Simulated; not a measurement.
# Rh3Cr3As3, PBE: a self-consistent calculation at fixed positions

Program: an electronic-structure code (development build), plane waves with its own PAW datasets. The cell matches entry 1008980 of the Crystallography Open Database, at 0.979 times its volume per atom.

## Input

Lengths are in Å, energies in eV and positions fractional. Keys for the starting density, mixing and convergence are left out.

```yaml
crystal:
  lattice:
    - [6.339778, 0.0, 0.0]
    - [-3.169889, 5.490412, 0.0]
    - [0.0, 0.0, 3.692245]
  atoms:
    - { symbol: Rh, position: [0.261, 0.0, 0.0] }
    - { symbol: Rh, position: [0.739, 0.739, 0.0] }
    - { symbol: Rh, position: [0.0, 0.261, 0.0] }
    - { symbol: Cr, position: [0.588, 0.0, 0.5] }
    - { symbol: Cr, position: [0.412, 0.412, 0.5] }
    - { symbol: Cr, position: [0.0, 0.588, 0.5] }
    - { symbol: As, position: [0.0, 0.0, 0.5] }
    - { symbol: As, position: [0.3333, 0.6667, 0.0] }
    - { symbol: As, position: [0.6667, 0.3333, 0.0] }
kpoints:
  mp_grid: { grid: [4, 4, 5], shift: [0.0, 0.0, 0.0] }
magnetization:
  spin_polarized: false
scf:
  occupations: { method: fermi_dirac }
  lower_state_search: "off"
hamiltonian:
  pseudopotentials: { kind: paw }
  xc: pbe
basis:
  ecutwfc: 420
```

## Result

- Free energy: -43910.8209 eV per cell, -4878.9801 eV per atom (its zero depends on the PAW datasets)
- Energy extrapolated to zero smearing: -43910.6013 eV per cell
- Valence electrons: 138
- k-points at the start of the run: 21
- Spin: not polarised

Electrons near each atom are the smooth valence density's integral over a sphere (radii in Å: Rh 1.40, Cr 1.40, As 1.40). The spheres may overlap, only waves up to 11 Å⁻¹ are summed, and the values aren't ionic charges.

| Atom | Electrons |
|---|---|
| Rh 1 | 16.62 |
| Rh 2 | 16.62 |
| Rh 3 | 16.62 |
| Cr 4 | 13.29 |
| Cr 5 | 13.29 |
| Cr 6 | 13.29 |
| As 7 | 14.69 |
| As 8 | 14.66 |
| As 9 | 14.66 |

Long-wave Fourier components of the smooth valence density, as its integral over the cell times exp(-iG·r), in electrons:

| h k l | d, Å | Re | Im |
|---|---|---|---|
| 1 0 0 | 5.490 | 4.05 | 0.00 |
| 0 1 0 | 5.490 | 4.05 | 0.00 |
| 1 -1 0 | 5.490 | 4.04 | 0.00 |
| 0 0 1 | 3.692 | 16.8 | 0.00 |
| 1 1 0 | 3.170 | 6.24 | -5.06 |
| 1 -2 0 | 3.170 | 6.24 | -5.06 |
| 2 -1 0 | 3.170 | 6.24 | 5.06 |
| 0 1 1 | 3.064 | -4.31 | 0.00 |
| 0 1 -1 | 3.064 | -4.31 | 0.00 |
| 1 0 1 | 3.064 | -4.31 | 0.00 |
| 1 0 -1 | 3.064 | -4.31 | 0.00 |
| 1 -1 1 | 3.064 | -4.32 | 0.00 |
| 1 -1 -1 | 3.064 | -4.32 | 0.00 |
| 2 0 0 | 2.745 | 6.91 | 0.00 |

This state isn't known to be the ground state.
